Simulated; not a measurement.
# Y4F12, r2SCAN: a self-consistent calculation at fixed positions

Program: an electronic-structure code (development build), plane waves with its own PAW datasets. The cell is strained, with displaced atoms. It was generated, and needn't be a real material.

## Input

Lengths are in Å, energies in eV and positions fractional. Keys for the starting density, mixing and convergence are left out.

```yaml
crystal:
  lattice:
    - [6.313, -0.01633, 0.014625]
    - [-0.017617, 6.871677, 0.003198]
    - [0.010117, 0.00205, 4.501269]
  atoms:
    - { symbol: "Y", position: [0.341131, 0.254397, 0.017112] }
    - { symbol: "Y", position: [0.119535, 0.770268, 0.577897] }
    - { symbol: "Y", position: [0.876089, 0.264398, 0.416609] }
    - { symbol: "Y", position: [0.631031, 0.745586, 0.901634] }
    - { symbol: F, position: [0.520769, 0.226485, 0.580787] }
    - { symbol: F, position: [0.98566, 0.755138, 0.080034] }
    - { symbol: F, position: [0.021603, 0.245336, 0.863561] }
    - { symbol: F, position: [0.496689, 0.766174, 0.410693] }
    - { symbol: F, position: [0.18969, 0.044606, 0.373355] }
    - { symbol: F, position: [0.351229, 0.954755, 0.8839] }
    - { symbol: F, position: [0.659038, 0.444895, 0.056404] }
    - { symbol: F, position: [0.806288, 0.56862, 0.608483] }
    - { symbol: F, position: [0.837475, 0.921162, 0.646597] }
    - { symbol: F, position: [0.71642, 0.09849, 0.092717] }
    - { symbol: F, position: [0.348663, 0.583295, 0.920117] }
    - { symbol: F, position: [0.180267, 0.41546, 0.391117] }
kpoints:
  mp_grid: { grid: [3, 3, 4], shift: [0.5, 0.5, 0.0] }
magnetization:
  spin_polarized: false
scf:
  occupations: { method: methfessel_paxton, width: 0.0153 }
  lower_state_search: "off"
hamiltonian:
  pseudopotentials: { kind: paw }
  xc: r2scan
basis:
  ecutwfc: 500
```

## Result

- Free energy: -25190.4281 eV per cell, -1574.4018 eV per atom (its zero depends on the PAW datasets)
- Energy extrapolated to zero smearing: -25190.4281 eV per cell
- Valence electrons: 128
- k-points at the start of the run: 19
- Spin: not polarised

Electrons near each atom are the smooth valence density's integral over a sphere (radii in Å: Y 1.40, F 0.96). The spheres may overlap, only waves up to 11 Å⁻¹ are summed, and the values aren't ionic charges.

| Atom | Electrons |
|---|---|
| Y 1 | 8.86 |
| Y 2 | 8.82 |
| Y 3 | 8.84 |
| Y 4 | 9.06 |
| F 5 | 6.75 |
| F 6 | 6.76 |
| F 7 | 6.80 |
| F 8 | 6.75 |
| F 9 | 6.79 |
| F 10 | 6.81 |
| F 11 | 6.79 |
| F 12 | 6.81 |
| F 13 | 6.84 |
| F 14 | 6.78 |
| F 15 | 6.81 |
| F 16 | 6.79 |

Long-wave Fourier components of the smooth valence density, as its integral over the cell times exp(-iG·r), in electrons:

| h k l | d, Å | Re | Im |
|---|---|---|---|
| 0 1 0 | 6.872 | 2.23 | -0.15 |
| 1 0 0 | 6.313 | -0.05 | 0.83 |
| 1 -1 0 | 4.661 | 4.04 | -1.33 |
| 1 1 0 | 4.637 | -0.25 | -4.23 |
| 0 0 1 | 4.501 | 2.72 | 6.76 |
| 0 1 1 | 3.767 | -11.3 | 0.42 |
| 0 1 -1 | 3.764 | 7.20 | -2.06 |
| 1 0 1 | 3.673 | -15.3 | -1.64 |
| 1 0 -1 | 3.657 | -9.05 | 2.19 |
| 0 2 0 | 3.436 | -17.4 | 0.81 |
| 1 -1 1 | 3.242 | 8.31 | 4.62 |
| 1 1 1 | 3.236 | 0.66 | -1.07 |
| 1 -1 -1 | 3.233 | 4.91 | -1.47 |
| 1 1 -1 | 3.223 | 0.47 | 5.16 |

This state isn't known to be the ground state.
